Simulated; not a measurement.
# Cl4Be2, a composed functional: a self-consistent calculation at fixed positions

Program: an electronic-structure code (development build), plane waves with its own PAW datasets. The cell is strained, with displaced atoms. It was generated, and needn't be a real material.

## Input

Lengths are in Å, energies in eV and positions fractional. Keys for the starting density, mixing and convergence are left out.

```yaml
crystal:
  lattice:
    - [-0.004284, -0.029607, 5.160795]
    - [5.213717, 0.007031, -0.004332]
    - [2.615524, 4.85089, -2.610338]
  atoms:
    - { symbol: Cl, position: [0.120777, 0.056285, 0.278443] }
    - { symbol: Cl, position: [0.8665, 0.878213, 0.798045] }
    - { symbol: Cl, position: [0.428993, 0.23169, 0.859917] }
    - { symbol: Cl, position: [0.695077, 0.632693, 0.254595] }
    - { symbol: Be, position: [0.254748, 0.01839, 0.023717] }
    - { symbol: Be, position: [0.705597, 0.001861, 0.972498] }
kpoints:
  mp_grid: { grid: [4, 4, 4], shift: [0.5, 0.5, 0.5] }
magnetization:
  spin_polarized: false
scf:
  occupations: { method: fermi_dirac }
  lower_state_search: "off"
hamiltonian:
  pseudopotentials: { kind: paw }
  xc: { exchange: { rpbe: 0.51, slater: 0.49 }, correlation: pbesol }
basis:
  ecutwfc: 420
```

## Result

- Free energy: -4416.8442 eV per cell, -736.1407 eV per atom (its zero depends on the PAW datasets)
- Energy extrapolated to zero smearing: -4416.8442 eV per cell
- Valence electrons: 32
- k-points at the start of the run: 32
- Spin: not polarised

Electrons near each atom are the smooth valence density's integral over a sphere (radii in Å: Cl 1.28, Be 1.31). The spheres may overlap, only waves up to 11 Å⁻¹ are summed, and the values aren't ionic charges.

| Atom | Electrons |
|---|---|
| Cl 1 | 6.24 |
| Cl 2 | 6.29 |
| Cl 3 | 6.67 |
| Cl 4 | 6.26 |
| Be 5 | 2.79 |
| Be 6 | 3.93 |

Long-wave Fourier components of the smooth valence density, as its integral over the cell times exp(-iG·r), in electrons:

| h k l | d, Å | Re | Im |
|---|---|---|---|
| 0 0 1 | 4.832 | 6.13 | -1.58 |
| 0 1 1 | 4.594 | 5.43 | 0.72 |
| 0 1 0 | 4.583 | 7.87 | 0.48 |
| 1 0 -1 | 4.574 | -1.96 | 2.51 |
| 1 0 0 | 4.531 | 0.49 | 3.02 |
| 1 -1 -1 | 3.671 | 1.98 | 0.72 |
| 1 1 0 | 3.665 | -3.00 | 0.32 |
| 1 -1 -2 | 2.937 | -12.5 | -1.19 |
| 1 1 -1 | 2.929 | 9.81 | 4.86 |
| 1 1 1 | 2.911 | -13.1 | 2.11 |
| 1 -1 0 | 2.909 | 10.4 | -5.45 |
| 1 0 -2 | 2.747 | -2.73 | -1.48 |
| 0 1 2 | 2.744 | 0.21 | 0.12 |
| 0 1 -1 | 2.737 | -0.24 | -3.00 |

This state isn't known to be the ground state.
